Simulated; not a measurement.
# F6MgPd, r2SCAN: a self-consistent calculation at fixed positions

Program: an electronic-structure code (development build), plane waves with its own PAW datasets. The cell is strained, with displaced atoms. It was generated, and needn't be a real material.

## Input

Lengths are in Å, energies in eV and positions fractional. Keys for the starting density, mixing and convergence are left out.

```yaml
crystal:
  lattice:
    - [2.333839, 4.115024, -0.096141]
    - [-2.633633, 4.28811, -0.078906]
    - [0.08438, -2.892232, 4.532686]
  atoms:
    - { symbol: F, position: [0.238198, 0.635492, 0.779688] }
    - { symbol: F, position: [0.900514, 0.237419, 0.772112] }
    - { symbol: F, position: [0.644962, 0.875328, 0.771075] }
    - { symbol: F, position: [0.784443, 0.350749, 0.238029] }
    - { symbol: F, position: [0.10142, 0.753985, 0.230489] }
    - { symbol: F, position: [0.362826, 0.085836, 0.173584] }
    - { symbol: Mg, position: [0.521264, 0.483166, 0.496426] }
    - { symbol: Pd, position: [0.022228, 0.99708, 0.035351] }
kpoints:
  mp_grid: { grid: [5, 4, 4], shift: [0.0, 0.0, 0.5] }
magnetization:
  spin_polarized: false
scf:
  occupations: { method: fermi_dirac }
  lower_state_search: "off"
hamiltonian:
  pseudopotentials: { kind: paw }
  xc: r2scan
basis:
  ecutwfc: 500
```

## Result

- Free energy: -13768.7328 eV per cell, -1721.0916 eV per atom (its zero depends on the PAW datasets)
- Energy extrapolated to zero smearing: -13768.7328 eV per cell
- Valence electrons: 70
- k-points at the start of the run: 40
- Spin: not polarised

Electrons near each atom are the smooth valence density's integral over a sphere (radii in Å: F 0.96, Mg 1.40, Pd 1.40). The spheres may overlap, only waves up to 11 Å⁻¹ are summed, and the values aren't ionic charges.

| Atom | Electrons |
|---|---|
| F 1 | 6.80 |
| F 2 | 6.74 |
| F 3 | 6.83 |
| F 4 | 6.89 |
| F 5 | 6.82 |
| F 6 | 7.05 |
| Mg 7 | 9.45 |
| Pd 8 | 20.00 |

Long-wave Fourier components of the smooth valence density, as the integral over the cell of the density times exp(-iG·r), in electrons:

| h k l | d, Å | Re | Im |
|---|---|---|---|
| 0 0 1 | 4.471 | 12.8 | -2.54 |
| 0 1 0 | 4.169 | 8.44 | 0.32 |
| 1 1 -1 | 4.049 | 6.19 | 1.89 |
| 1 0 0 | 3.926 | 9.40 | -0.74 |
| 0 1 -1 | 3.706 | 26.3 | 3.58 |
| 1 0 -1 | 3.569 | 23.1 | -1.21 |
| 1 1 0 | 3.490 | 23.8 | -2.93 |
| 1 1 -2 | 2.673 | 12.5 | -0.24 |
| 0 1 1 | 2.651 | 14.5 | -1.96 |
| 1 0 1 | 2.571 | 11.7 | -6.87 |
| 1 2 -1 | 2.511 | 1.54 | 0.74 |
| 1 -1 0 | 2.479 | 1.93 | -1.90 |
| 2 1 -1 | 2.364 | 3.27 | -0.65 |
| 0 1 -2 | 2.305 | 3.46 | 5.22 |

This state isn't known to be the ground state.
